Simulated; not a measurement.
# Al7BiSi8Na8, a composed functional: a self-consistent calculation at fixed positions

Program: an electronic-structure code (development build), plane waves with its own PAW datasets. The cell is a crystal's, with a point defect. It was generated, and needn't be a real material.

## Input

Lengths are in Å, energies in eV and positions fractional. Keys for the starting density, mixing and convergence are left out.

```yaml
crystal:
  lattice:
    - [8.373409, 4.317383, -0.070931]
    - [0.064404, 8.505957, 0.049478]
    - [-0.085363, 0.044147, 7.434664]
  atoms:
    - { symbol: Al, position: [0.376231, 0.459467, 0.969519] }
    - { symbol: Al, position: [0.3751, 0.945102, 0.010854] }
    - { symbol: Al, position: [0.885143, 0.216741, 0.984444] }
    - { symbol: Al, position: [0.872132, 0.661617, 0.007894] }
    - { symbol: Al, position: [0.15976, 0.339436, 0.010487] }
    - { symbol: Al, position: [0.140777, 0.788502, 0.975119] }
    - { symbol: Al, position: [0.612075, 0.057504, 0.994074] }
    - { symbol: Bi, position: [0.664178, 0.515409, 0.999428] }
    - { symbol: Si, position: [0.161066, 0.040773, 0.217095] }
    - { symbol: Si, position: [0.139594, 0.557721, 0.212423] }
    - { symbol: Si, position: [0.646168, 0.309543, 0.214492] }
    - { symbol: Si, position: [0.646005, 0.812014, 0.223741] }
    - { symbol: Si, position: [0.372744, 0.191796, 0.755648] }
    - { symbol: Si, position: [0.379296, 0.702189, 0.787813] }
    - { symbol: Si, position: [0.870388, 0.434299, 0.76999] }
    - { symbol: Si, position: [0.881397, 0.917564, 0.767379] }
    - { symbol: Na, position: [0.138946, 0.077832, 0.610013] }
    - { symbol: Na, position: [0.125641, 0.554052, 0.624065] }
    - { symbol: Na, position: [0.635232, 0.332346, 0.591759] }
    - { symbol: Na, position: [0.648643, 0.816861, 0.652223] }
    - { symbol: Na, position: [0.37981, 0.174559, 0.378626] }
    - { symbol: Na, position: [0.363184, 0.68888, 0.365077] }
    - { symbol: Na, position: [0.903512, 0.438263, 0.365635] }
    - { symbol: Na, position: [0.834135, 0.949253, 0.379329] }
kpoints:
  mp_grid: { grid: [2, 3, 3], shift: [0.5, 0.0, 0.0] }
magnetization:
  spin_polarized: false
scf:
  occupations: { method: fermi_dirac, width: 0.1122 }
  lower_state_search: "off"
hamiltonian:
  pseudopotentials: { kind: paw }
  xc:
    exchange: { pbe: { weight: 1.0, kappa: 0.564, mu: 0.2791 } }
    correlation: pbe
basis:
  ecutwfc: 420
```

## Result

- Free energy: -33331.1889 eV per cell, -1388.7995 eV per atom (its zero depends on the PAW datasets)
- Energy extrapolated to zero smearing: -33331.0415 eV per cell
- Valence electrons: 140
- k-points at the start of the run: 9
- Spin: not polarised

Electrons near each atom are the smooth valence density's integral over a sphere (radii in Å: Al 1.40, Bi 1.40, Si 1.40, Na 1.40). The spheres may overlap, only waves up to 11 Å⁻¹ are summed, and the values aren't ionic charges.

| Atom | Electrons |
|---|---|
| Al 1 | 2.14 |
| Al 2 | 2.11 |
| Al 3 | 2.22 |
| Al 4 | 2.12 |
| Al 5 | 2.11 |
| Al 6 | 2.08 |
| Al 7 | 1.97 |
| Bi 8 | 13.29 |
| Si 9 | 3.20 |
| Si 10 | 3.32 |
| Si 11 | 3.35 |
| Si 12 | 3.24 |
| Si 13 | 3.19 |
| Si 14 | 3.32 |
| Si 15 | 3.45 |
| Si 16 | 3.11 |
| Na 17 | 8.28 |
| Na 18 | 8.29 |
| Na 19 | 8.28 |
| Na 20 | 8.31 |
| Na 21 | 8.31 |
| Na 22 | 8.28 |
| Na 23 | 8.29 |
| Na 24 | 8.32 |

Long-wave Fourier components of the smooth valence density, as the integral over the cell of the density times exp(-iG·r), in electrons:

| h k l | d, Å | Re | Im |
|---|---|---|---|
| 1 0 0 | 8.339 | -5.73 | 9.68 |
| 1 1 0 | 7.625 | -0.86 | -9.70 |
| 0 1 0 | 7.529 | -12.6 | 0.39 |
| 0 0 1 | 7.433 | -13.7 | -0.57 |
| 1 0 -1 | 5.613 | -5.05 | 7.45 |
| 1 0 1 | 5.486 | -6.57 | 9.08 |
| 0 1 1 | 5.346 | -13.0 | 3.57 |
| 1 1 1 | 5.323 | 5.98 | -11.5 |
| 1 1 -1 | 5.322 | 5.20 | -9.17 |
| 0 1 -1 | 5.235 | -9.92 | 4.68 |
| 2 1 0 | 4.687 | -1.38 | 5.67 |
| 1 -1 0 | 4.621 | 2.62 | -6.34 |
| 1 2 0 | 4.252 | -10.4 | 9.13 |
| 2 0 0 | 4.169 | -14.1 | -8.35 |

This state isn't known to be the ground state.
